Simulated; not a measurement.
# H2Cl2Ca2, a composed functional: a self-consistent calculation at fixed positions

Program: an electronic-structure code (development build), plane waves with its own PAW datasets. The cell is a crystal's, with a point defect. It was generated, and needn't be a real material.

## Input

Lengths are in Å, energies in eV and positions fractional. Keys for the starting density, mixing and convergence are left out.

```yaml
crystal:
  lattice:
    - [3.844825, -0.040573, 0.002194]
    - [-0.040573, 3.853583, -0.005599]
    - [0.003903, -0.009958, 7.014922]
  atoms:
    - { symbol: H, position: [0.206544, 0.256007, 0.661914] }
    - { symbol: Cl, position: [0.772188, 0.740047, 0.403099] }
    - { symbol: Cl, position: [0.794374, 0.289049, 0.997498] }
    - { symbol: H, position: [0.272821, 0.770192, 0.99762] }
    - { symbol: Ca, position: [0.205833, 0.228445, 0.207218] }
    - { symbol: Ca, position: [0.780955, 0.845095, 0.807898] }
kpoints:
  mp_grid: { grid: [3, 3, 2], shift: [0, 0, 0] }
magnetization:
  spin_polarized: false
scf:
  occupations: { method: fermi_dirac }
hamiltonian:
  pseudopotentials: { kind: paw }
  xc:
    exchange: pbe
    correlation: pbe
    exx: { coeff: 0.134, omega: 0.257 }
basis:
  ecutwfc: 420
```

## Result

The hybrid ran on the mesh above. Its free energy and density were then corrected to a 5×5×3 mesh, by adding the change that a PBE run showed between the two meshes.

- Free energy: -5831.3512 eV per cell, -971.8919 eV per atom (its zero depends on the PAW datasets)
- Valence electrons: 36
- k-points at the start of the run: 10
- Spin: not polarised

Electrons near each atom are the smooth valence density's integral over a sphere (radii in Å: H 0.66, Cl 1.28, Ca 1.40). The spheres may overlap, only waves up to 11 Å⁻¹ are summed, and the values aren't ionic charges.

| Atom | Electrons |
|---|---|
| H 1 | 0.59 |
| Cl 2 | 6.25 |
| Cl 3 | 6.64 |
| H 4 | 0.66 |
| Ca 5 | 8.69 |
| Ca 6 | 8.76 |

Long-wave Fourier components of the smooth valence density, as the integral over the cell of the density times exp(-iG·r), in electrons:

| h k l | d, Å | Re | Im |
|---|---|---|---|
| 0 0 1 | 7.015 | 6.90 | -2.77 |
| 0 1 0 | 3.853 | 3.41 | -0.97 |
| 1 0 0 | 3.844 | 5.23 | 7.38 |
| 0 0 2 | 3.507 | -3.83 | 4.32 |
| 0 1 -1 | 3.381 | 8.29 | -8.42 |
| 0 1 1 | 3.373 | -6.58 | -3.29 |
| 1 0 1 | 3.373 | -6.97 | 0.14 |
| 1 0 -1 | 3.370 | 9.58 | 1.40 |
| 1 -1 0 | 2.751 | 9.82 | 2.53 |
| 1 1 0 | 2.693 | -8.61 | -0.08 |
| 0 1 -2 | 2.597 | 5.17 | -1.00 |
| 1 0 2 | 2.592 | -10.1 | 3.85 |
| 0 1 2 | 2.590 | -11.6 | 1.74 |
| 1 0 -2 | 2.590 | 7.77 | 3.55 |

This state isn't known to be the ground state.
